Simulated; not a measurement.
# Pt2In4C, PBE: a self-consistent calculation at fixed positions

Program: an electronic-structure code (development build), plane waves with its own PAW datasets. The cell is a crystal's, with a point defect. It was generated, and needn't be a real material.

## Input

Lengths are in Å, energies in eV and positions fractional. Keys for the starting density, mixing and convergence are left out.

```yaml
crystal:
  lattice:
    - [-3.225235, 6.478786, 3.288864]
    - [3.252258, 0.02475, 3.266387]
    - [3.252688, 3.24096, 0.02432]
  atoms:
    - { symbol: Pt, position: [0.991558, 0.016579, 0.010357] }
    - { symbol: Pt, position: [0.462153, 0.41447, 0.065407] }
    - { symbol: In, position: [0.113718, 0.419691, 0.269263] }
    - { symbol: In, position: [0.628699, 0.844296, 0.261209] }
    - { symbol: In, position: [0.364554, 0.148164, 0.682269] }
    - { symbol: In, position: [0.880052, 0.635423, 0.772202] }
    - { symbol: C, position: [0.282043, 0.741947, 0.465951] }
kpoints:
  mp_grid: { grid: [3, 5, 5], shift: [0.0, 0.0, 0.0] }
magnetization:
  spin_polarized: false
scf:
  occupations: { method: fermi_dirac, width: 0.0222 }
  lower_state_search: "off"
hamiltonian:
  pseudopotentials: { kind: paw }
  xc: pbe
basis:
  ecutwfc: 420
```

## Result

- Free energy: -47684.7371 eV per cell, -6812.1053 eV per atom (its zero depends on the PAW datasets)
- Energy extrapolated to zero smearing: -47684.7343 eV per cell
- Valence electrons: 92
- k-points at the start of the run: 38
- Spin: not polarised

Electrons near each atom are the smooth valence density's integral over a sphere (radii in Å: Pt 1.40, In 1.40, C 1.06). The spheres may overlap, only waves up to 11 Å⁻¹ are summed, and the values aren't ionic charges.

| Atom | Electrons |
|---|---|
| Pt 1 | 17.10 |
| Pt 2 | 17.15 |
| In 3 | 11.56 |
| In 4 | 11.45 |
| In 5 | 11.72 |
| In 6 | 11.47 |
| C 7 | 3.21 |

Long-wave Fourier components of the smooth valence density, as its integral over the cell times exp(-iG·r), in electrons:

| h k l | d, Å | Re | Im |
|---|---|---|---|
| 1 0 0 | 7.504 | 1.32 | -6.60 |
| 0 1 1 | 3.927 | 1.23 | -0.85 |
| 0 1 0 | 3.918 | -1.82 | -2.62 |
| 1 0 1 | 3.896 | 3.90 | 9.55 |
| 1 1 1 | 3.773 | 25.2 | 3.21 |
| 2 0 0 | 3.752 | 22.0 | 8.39 |
| 0 0 1 | 3.735 | 17.8 | -7.41 |
| 1 -1 0 | 3.735 | 23.4 | -1.67 |
| 1 1 0 | 3.260 | -9.40 | 9.02 |
| 1 -1 -1 | 3.246 | -5.70 | 0.60 |
| 2 0 1 | 3.234 | -4.99 | -1.11 |
| 2 1 1 | 2.999 | 0.48 | -10.3 |
| 1 0 -1 | 2.975 | 4.92 | -0.44 |
| 2 -1 0 | 2.965 | -4.24 | 6.40 |

This state isn't known to be the ground state.
